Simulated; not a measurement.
# Nd2Au4O8, r2SCAN: a self-consistent calculation at fixed positions

Program: an electronic-structure code (development build), plane waves with its own PAW datasets. The cell is a known structure type with other elements put in, at an estimated volume. It was generated, and needn't be a real material.

## Input

Lengths are in Å, energies in eV and positions fractional. Keys for the starting density, mixing and convergence are left out.

```yaml
crystal:
  lattice:
    - [0.0, 4.734061, 4.734061]
    - [4.734061, 0.0, 4.734061]
    - [4.734061, 4.734061, 0.0]
  atoms:
    - { symbol: Nd, position: [0.0, 0.0, 0.0] }
    - { symbol: Nd, position: [0.25, 0.25, 0.25] }
    - { symbol: Au, position: [0.625, 0.625, 0.625] }
    - { symbol: Au, position: [0.125, 0.625, 0.625] }
    - { symbol: Au, position: [0.625, 0.625, 0.125] }
    - { symbol: Au, position: [0.625, 0.125, 0.625] }
    - { symbol: O, position: [0.3883, 0.3883, 0.3883] }
    - { symbol: O, position: [0.4149, 0.8617, 0.8617] }
    - { symbol: O, position: [0.3883, 0.3883, 0.8351] }
    - { symbol: O, position: [0.8617, 0.4149, 0.8617] }
    - { symbol: O, position: [0.8351, 0.3883, 0.3883] }
    - { symbol: O, position: [0.8617, 0.8617, 0.8617] }
    - { symbol: O, position: [0.3883, 0.8351, 0.3883] }
    - { symbol: O, position: [0.8617, 0.8617, 0.4149] }
kpoints:
  mp_grid: { grid: [4, 4, 4], shift: [0.0, 0.0, 0.0] }
magnetization:
  spin_polarized: false
scf:
  occupations: { method: fermi_dirac }
  lower_state_search: standard
hamiltonian:
  pseudopotentials: { kind: paw }
  xc: r2scan
basis:
  ecutwfc: 500
```

## Result

- Free energy: -71879.0238 eV per cell, -5134.2160 eV per atom (its zero depends on the PAW datasets)
- Energy extrapolated to zero smearing: -71878.6227 eV per cell
- Valence electrons: 152
- k-points at the start of the run: 36 (the crystal's symmetry wasn't imposed)
- Spin: not polarised

Electrons near each atom are the smooth valence density's integral over a sphere (radii in Å: Nd 1.40, Au 1.40, O 0.95). The spheres may overlap, only waves up to 11 Å⁻¹ are summed, and the values aren't ionic charges.

| Atom | Electrons |
|---|---|
| Nd 1 | 11.61 |
| Nd 2 | 11.61 |
| Au 3 | 17.75 |
| Au 4 | 17.75 |
| Au 5 | 17.75 |
| Au 6 | 17.75 |
| O 7 | 5.60 |
| O 8 | 5.60 |
| O 9 | 5.60 |
| O 10 | 5.60 |
| O 11 | 5.60 |
| O 12 | 5.60 |
| O 13 | 5.60 |
| O 14 | 5.60 |

Long-wave Fourier components of the smooth valence density, as its integral over the cell times exp(-iG·r), in electrons:

| h k l | d, Å | Re | Im |
|---|---|---|---|
| 0 0 1 | 5.466 | -16.2 | 16.2 |
| 0 1 0 | 5.466 | -16.2 | 16.2 |
| 1 0 0 | 5.466 | -16.2 | 16.2 |
| 1 1 1 | 5.466 | -16.2 | -16.2 |
| 0 1 -1 | 3.348 | 15.8 | 0.00 |
| 1 0 -1 | 3.348 | 15.8 | 0.00 |
| 1 1 2 | 3.348 | 15.8 | 0.00 |
| 1 2 1 | 3.348 | 15.8 | 0.00 |
| 1 -1 0 | 3.348 | 15.8 | 0.00 |
| 2 1 1 | 3.348 | 15.8 | 0.00 |
| 0 1 2 | 2.855 | 21.0 | 21.0 |
| 0 2 1 | 2.855 | 21.0 | 21.0 |
| 1 0 2 | 2.855 | 21.0 | 21.0 |
| 1 1 -1 | 2.855 | 21.0 | -21.0 |

This state isn't known to be the ground state.
